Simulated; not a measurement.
# Cd, r2SCAN: a self-consistent calculation at fixed positions

Program: an electronic-structure code (development build), plane waves with its own PAW datasets. The system is an isolated atom, molecule or cluster in a periodic box.

## Input

Lengths are in Å, energies in eV and positions fractional. Keys for the starting density, mixing and convergence are left out.

```yaml
crystal:
  lattice:
    - [9.62729, 0.0, 0.0]
    - [0.0, 9.444966, 0.0]
    - [0.0, 0.0, 11.605112]
  atoms:
    - { symbol: Cd, position: [0.987126, 0.671783, 0.346123] }
kpoints:
  mp_grid: { grid: [1, 1, 1], shift: [0.0, 0.0, 0.0] }
magnetization:
  spin_polarized: false
scf:
  occupations: { method: fermi_dirac }
  lower_state_search: "off"
hamiltonian:
  pseudopotentials: { kind: paw }
  xc: r2scan
basis:
  ecutwfc: 500
```

## Result

- Free energy: -8267.1132 eV per cell, -8267.1132 eV per atom (its zero depends on the PAW datasets)
- Energy extrapolated to zero smearing: -8267.1132 eV per cell
- Valence electrons: 20
- k-points at the start of the run: 1
- Spin: not polarised

Electrons near each atom are the smooth valence density's integral over a sphere (radii in Å: Cd 1.40). The spheres may overlap, only waves up to 11 Å⁻¹ are summed, and the values aren't ionic charges.

| Atom | Electrons |
|---|---|
| Cd 1 | 18.60 |

Long-wave Fourier components of the smooth valence density, as its integral over the cell times exp(-iG·r), in electrons:

| h k l | d, Å | Re | Im |
|---|---|---|---|
| 0 0 1 | 11.605 | -11.0 | -15.9 |
| 1 0 0 | 9.627 | 19.0 | 1.54 |
| 0 1 0 | 9.445 | -9.00 | 16.8 |
| 1 0 1 | 7.410 | -9.26 | -16.1 |
| 1 0 -1 | 7.410 | -11.7 | 14.4 |
| 0 1 1 | 7.325 | 18.4 | -2.08 |
| 0 1 -1 | 7.325 | -8.47 | -16.5 |
| 1 1 0 | 6.742 | -9.89 | 15.4 |
| 1 -1 0 | 6.742 | -7.29 | -16.7 |
| 1 1 1 | 5.830 | 17.7 | -0.56 |
| 1 1 -1 | 5.830 | -6.82 | -16.4 |
| 1 -1 1 | 5.830 | -9.37 | 15.1 |
| 1 -1 -1 | 5.830 | 17.4 | 3.41 |
| 0 0 2 | 5.803 | -6.29 | 16.6 |

This state isn't known to be the ground state.
